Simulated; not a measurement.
# ThSb, PBEsol: a self-consistent calculation at fixed positions

Program: an electronic-structure code (development build), plane waves with its own PAW datasets. The cell is a known structure type with other elements put in, then strained and with its atoms displaced. It was generated, and needn't be a real material.

## Input

Lengths are in Å, energies in eV and positions fractional. Keys for the starting density, mixing and convergence are left out.

```yaml
crystal:
  lattice:
    - [-0.011637, 3.183051, 3.15218]
    - [3.0614, 0.048196, 3.092347]
    - [3.14024, 3.20206, -0.030645]
  atoms:
    - { symbol: Th, position: [0.107717, 0.961549, 0.947323] }
    - { symbol: Sb, position: [0.479092, 0.545377, 0.417359] }
kpoints:
  mp_grid: { grid: [5, 5, 5], shift: [0.0, 0.0, 0.0] }
magnetization:
  spin_polarized: false
scf:
  occupations: { method: fermi_dirac }
  lower_state_search: "off"
hamiltonian:
  pseudopotentials: { kind: paw }
  xc: pbesol
basis:
  ecutwfc: 420
```

## Result

- Free energy: -19464.8400 eV per cell, -9732.4200 eV per atom (its zero depends on the PAW datasets)
- Energy extrapolated to zero smearing: -19464.8111 eV per cell
- Valence electrons: 27
- k-points at the start of the run: 63
- Spin: not polarised

Electrons near each atom are the smooth valence density's integral over a sphere (radii in Å: Th 1.40, Sb 1.40). The spheres may overlap, only waves up to 11 Å⁻¹ are summed, and the values aren't ionic charges.

| Atom | Electrons |
|---|---|
| Th 1 | 8.63 |
| Sb 2 | 13.50 |

Long-wave Fourier components of the smooth valence density, as its integral over the cell times exp(-iG·r), in electrons:

| h k l | d, Å | Re | Im |
|---|---|---|---|
| 0 0 1 | 3.672 | -3.93 | -3.42 |
| 1 0 0 | 3.643 | -6.11 | -4.74 |
| 1 1 1 | 3.623 | -4.37 | -4.27 |
| 0 1 0 | 3.550 | -4.78 | 4.12 |
| 1 0 1 | 3.168 | 11.3 | 4.20 |
| 1 1 0 | 3.136 | 12.9 | -3.16 |
| 0 1 1 | 3.105 | 12.3 | 4.31 |
| 1 1 2 | 2.242 | 5.84 | 5.51 |
| 2 1 1 | 2.240 | 7.06 | 1.98 |
| 1 0 -1 | 2.240 | 7.12 | -3.99 |
| 0 1 -1 | 2.218 | 6.17 | -4.87 |
| 1 -1 0 | 2.194 | 6.90 | 1.38 |
| 1 2 1 | 2.175 | 7.98 | 0.73 |
| 1 0 2 | 1.917 | -1.26 | -4.97 |

This state isn't known to be the ground state.
